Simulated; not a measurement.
# CuAu, a composed functional: a self-consistent calculation at fixed positions

Program: an electronic-structure code (development build), plane waves with its own PAW datasets. The cell is a known structure type with other elements put in, then strained and with its atoms displaced. It was generated, and needn't be a real material.

## Input

Lengths are in Å, energies in eV and positions fractional. Keys for the starting density, mixing and convergence are left out.

```yaml
crystal:
  lattice:
    - [3.190968, 0.001224, -0.014056]
    - [0.001224, 3.114956, 0.001862]
    - [-0.014056, 0.001862, 3.111326]
  atoms:
    - { symbol: Cu, position: [0.559195, 0.544162, 0.55288] }
    - { symbol: Au, position: [0.947033, 0.152379, 0.001466] }
kpoints:
  mp_grid: { grid: [6, 6, 6], shift: [0.0, 0.5, 0.5] }
magnetization:
  spin_polarized: false
scf:
  occupations: { method: fermi_dirac }
  lower_state_search: "off"
hamiltonian:
  pseudopotentials: { kind: paw }
  xc: { exchange: r2scan, correlation: pbe }
basis:
  ecutwfc: 500
```

## Result

- Free energy: -19791.6614 eV per cell, -9895.8307 eV per atom (its zero depends on the PAW datasets)
- Energy extrapolated to zero smearing: -19791.6498 eV per cell
- Valence electrons: 38
- k-points at the start of the run: 108
- Spin: not polarised

Electrons near each atom are the smooth valence density's integral over a sphere (radii in Å: Cu 1.40, Au 1.40). The spheres may overlap, only waves up to 11 Å⁻¹ are summed, and the values aren't ionic charges.

| Atom | Electrons |
|---|---|
| Cu 1 | 18.87 |
| Au 2 | 18.04 |

Long-wave Fourier components of the smooth valence density, as its integral over the cell times exp(-iG·r), in electrons:

| h k l | d, Å | Re | Im |
|---|---|---|---|
| 1 0 0 | 3.191 | -2.28 | 9.53 |
| 0 1 0 | 3.115 | -7.32 | -5.89 |
| 0 0 1 | 3.111 | -1.90 | 4.75 |
| 1 0 -1 | 2.238 | 20.3 | 2.32 |
| 1 1 0 | 2.230 | 16.6 | -12.4 |
| 1 -1 0 | 2.228 | 14.6 | 6.83 |
| 1 0 1 | 2.218 | 17.2 | -5.33 |
| 0 1 1 | 2.203 | 14.7 | -13.8 |
| 0 1 -1 | 2.200 | 17.0 | -5.99 |
| 1 -1 -1 | 1.818 | -8.68 | 3.25 |
| 1 1 -1 | 1.817 | -5.18 | -0.14 |
| 1 1 1 | 1.808 | -1.10 | 5.26 |
| 1 -1 1 | 1.805 | -7.88 | 9.98 |
| 2 0 0 | 1.595 | 10.3 | -3.55 |

This state isn't known to be the ground state.
